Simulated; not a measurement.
# Au5K, r2SCAN: a self-consistent calculation at fixed positions

Program: an electronic-structure code (development build), plane waves with its own PAW datasets. The cell matches entry 1510565 of the Crystallography Open Database, at 0.994 times its volume per atom.

## Input

Lengths are in Å, energies in eV and positions fractional. Keys for the starting density, mixing and convergence are left out.

```yaml
crystal:
  lattice:
    - [2.826165, 4.895059, 0.0]
    - [-2.826165, 4.895059, 0.0]
    - [0.0, 0.0, 4.474553]
  atoms:
    - { symbol: Au, position: [0.5, 0.5, 0.5] }
    - { symbol: Au, position: [0.5, 0.0, 0.5] }
    - { symbol: Au, position: [0.0, 0.5, 0.5] }
    - { symbol: Au, position: [0.3333, 0.3334, 0.0] }
    - { symbol: Au, position: [0.6666, 0.6667, 0.0] }
    - { symbol: K, position: [0.0, 0.0, 0.0] }
kpoints:
  mp_grid: { grid: [4, 4, 4], shift: [0.0, 0.0, 0.5] }
magnetization:
  spin_polarized: false
scf:
  occupations: { method: fermi_dirac }
  lower_state_search: "off"
hamiltonian:
  pseudopotentials: { kind: paw }
  xc: r2scan
basis:
  ecutwfc: 500
```

## Result

- Free energy: -67361.3961 eV per cell, -11226.8994 eV per atom (its zero depends on the PAW datasets)
- Energy extrapolated to zero smearing: -67361.3604 eV per cell
- Valence electrons: 104
- k-points at the start of the run: 14
- Spin: not polarised

Electrons near each atom are the smooth valence density's integral over a sphere (radii in Å: Au 1.40, K 1.40). The spheres may overlap, only waves up to 11 Å⁻¹ are summed, and the values aren't ionic charges.

| Atom | Electrons |
|---|---|
| Au 1 | 17.92 |
| Au 2 | 17.92 |
| Au 3 | 17.92 |
| Au 4 | 17.92 |
| Au 5 | 17.92 |
| K 6 | 7.89 |

Long-wave Fourier components of the smooth valence density, as its integral over the cell times exp(-iG·r), in electrons:

| h k l | d, Å | Re | Im |
|---|---|---|---|
| 0 1 0 | 4.895 | -24.5 | 0.00 |
| 1 0 0 | 4.895 | -24.5 | 0.00 |
| 1 1 0 | 4.895 | -24.5 | 0.00 |
| 0 0 1 | 4.475 | -8.41 | 0.00 |
| 0 1 1 | 3.303 | 5.44 | 0.00 |
| 0 1 -1 | 3.303 | 5.44 | 0.00 |
| 1 0 1 | 3.303 | 5.44 | 0.00 |
| 1 0 -1 | 3.303 | 5.44 | 0.00 |
| 1 1 1 | 3.303 | 5.45 | 0.00 |
| 1 1 -1 | 3.303 | 5.45 | 0.00 |
| 1 -1 0 | 2.826 | 15.8 | 0.01 |
| 1 2 0 | 2.826 | 15.8 | -0.01 |
| 2 1 0 | 2.826 | 15.8 | 0.01 |
| 0 2 0 | 2.447 | 23.0 | 0.01 |

This state isn't known to be the ground state.
